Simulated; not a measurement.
# Sc4Ge4Ni4, a composed functional: a self-consistent calculation at fixed positions

Program: an electronic-structure code (development build), plane waves with its own PAW datasets. The cell is a crystal's, with a point defect. It was generated, and needn't be a real material.

## Input

Lengths are in Å, energies in eV and positions fractional. Keys for the starting density, mixing and convergence are left out.

```yaml
crystal:
  lattice:
    - [6.617288, 0.000709, -0.000632]
    - [0.000447, 4.171166, -0.000743]
    - [-0.000687, -0.00128, 7.193616]
  atoms:
    - { symbol: Sc, position: [0.029522, 0.255314, 0.175088] }
    - { symbol: Sc, position: [0.48613, 0.761598, 0.678892] }
    - { symbol: Sc, position: [0.516588, 0.256578, 0.32392] }
    - { symbol: Sc, position: [0.975886, 0.749366, 0.823744] }
    - { symbol: Ge, position: [0.142197, 0.255167, 0.557258] }
    - { symbol: Ni, position: [0.343488, 0.747202, 0.062005] }
    - { symbol: Ni, position: [0.652555, 0.235387, 0.940557] }
    - { symbol: Ni, position: [0.858272, 0.7541, 0.43606] }
    - { symbol: Ge, position: [0.770799, 0.260673, 0.629813] }
    - { symbol: Ge, position: [0.742567, 0.734734, 0.118188] }
    - { symbol: Ni, position: [0.255234, 0.240033, 0.883343] }
    - { symbol: Ge, position: [0.224767, 0.749721, 0.37993] }
kpoints:
  mp_grid: { grid: [3, 4, 3], shift: [0.0, 0.0, 0.0] }
magnetization:
  spin_polarized: false
scf:
  occupations: { method: fermi_dirac }
  lower_state_search: "off"
hamiltonian:
  pseudopotentials: { kind: paw }
  xc: { exchange: r2scan, correlation: pbesol }
basis:
  ecutwfc: 500
```

## Result

- Free energy: -49214.3142 eV per cell, -4101.1929 eV per atom (its zero depends on the PAW datasets)
- Energy extrapolated to zero smearing: -49214.2070 eV per cell
- Valence electrons: 172
- k-points at the start of the run: 19
- Spin: not polarised

Electrons near each atom are the smooth valence density's integral over a sphere (radii in Å: Sc 1.40, Ge 1.40, Ni 1.38). The spheres may overlap, only waves up to 11 Å⁻¹ are summed, and the values aren't ionic charges.

| Atom | Electrons |
|---|---|
| Sc 1 | 9.53 |
| Sc 2 | 9.44 |
| Sc 3 | 9.44 |
| Sc 4 | 9.54 |
| Ge 5 | 13.27 |
| Ni 6 | 17.64 |
| Ni 7 | 17.70 |
| Ni 8 | 17.77 |
| Ge 9 | 13.37 |
| Ge 10 | 13.31 |
| Ni 11 | 17.74 |
| Ge 12 | 13.41 |

Long-wave Fourier components of the smooth valence density, as its integral over the cell times exp(-iG·r), in electrons:

| h k l | d, Å | Re | Im |
|---|---|---|---|
| 0 0 1 | 7.194 | 8.07 | 0.94 |
| 1 0 0 | 6.617 | 1.89 | -1.22 |
| 1 0 -1 | 4.871 | -20.5 | -4.44 |
| 1 0 1 | 4.870 | -21.9 | -7.38 |
| 0 1 0 | 4.171 | 0.22 | 0.16 |
| 0 1 -1 | 3.609 | -25.6 | -9.27 |
| 0 1 1 | 3.608 | 28.1 | -5.09 |
| 0 0 2 | 3.597 | 24.7 | 7.39 |
| 1 1 0 | 3.529 | -1.90 | 2.46 |
| 1 -1 0 | 3.528 | -0.46 | -4.03 |
| 2 0 0 | 3.309 | -33.7 | 2.47 |
| 1 1 -1 | 3.169 | 3.36 | -0.66 |
| 1 -1 1 | 3.168 | -7.14 | 1.80 |
| 1 1 1 | 3.168 | 6.47 | -4.40 |

This state isn't known to be the ground state.
